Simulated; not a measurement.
# SrS, r2SCAN: a self-consistent calculation at fixed positions

Program: an electronic-structure code (development build), plane waves with its own PAW datasets. The cell is a known structure type with other elements put in, at an estimated volume. It was generated, and needn't be a real material.

## Input

Lengths are in Å, energies in eV and positions fractional. Keys for the starting density, mixing and convergence are left out.

```yaml
crystal:
  lattice:
    - [0.0, 2.984129, 2.984129]
    - [2.984129, 0.0, 2.984129]
    - [2.984129, 2.984129, 0.0]
  atoms:
    - { symbol: Sr, position: [0.0, 0.0, 0.0] }
    - { symbol: S, position: [0.5, 0.5, 0.5] }
kpoints:
  mp_grid: { grid: [5, 5, 5], shift: [0.0, 0.0, 0.0] }
magnetization:
  spin_polarized: false
scf:
  occupations: { method: fermi_dirac }
  lower_state_search: "off"
hamiltonian:
  pseudopotentials: { kind: paw }
  xc: r2scan
basis:
  ecutwfc: 500
```

## Result

- Free energy: -4465.8518 eV per cell, -2232.9259 eV per atom (its zero depends on the PAW datasets)
- Energy extrapolated to zero smearing: -4465.8518 eV per cell
- Valence electrons: 16
- k-points at the start of the run: 10
- Spin: not polarised

Electrons near each atom are the smooth valence density's integral over a sphere (radii in Å: Sr 1.40, S 1.32). The spheres may overlap, only waves up to 11 Å⁻¹ are summed, and the values aren't ionic charges.

| Atom | Electrons |
|---|---|
| Sr 1 | 8.04 |
| S 2 | 5.41 |

Long-wave Fourier components of the smooth valence density, as its integral over the cell times exp(-iG·r), in electrons:

| h k l | d, Å | Re | Im |
|---|---|---|---|
| 0 0 1 | 3.446 | 2.01 | 0.00 |
| 0 1 0 | 3.446 | 2.01 | 0.00 |
| 1 0 0 | 3.446 | 2.01 | 0.00 |
| 1 1 1 | 3.446 | 2.01 | 0.00 |
| 0 1 1 | 2.984 | 7.32 | 0.00 |
| 1 0 1 | 2.984 | 7.32 | 0.00 |
| 1 1 0 | 2.984 | 7.32 | 0.00 |
| 0 1 -1 | 2.110 | 3.59 | 0.00 |
| 1 0 -1 | 2.110 | 3.59 | 0.00 |
| 1 1 2 | 2.110 | 3.59 | 0.00 |
| 1 -1 0 | 2.110 | 3.59 | 0.00 |
| 1 2 1 | 2.110 | 3.59 | 0.00 |
| 2 1 1 | 2.110 | 3.59 | 0.00 |
| 1 1 -1 | 1.800 | 1.38 | 0.00 |

This state isn't known to be the ground state.
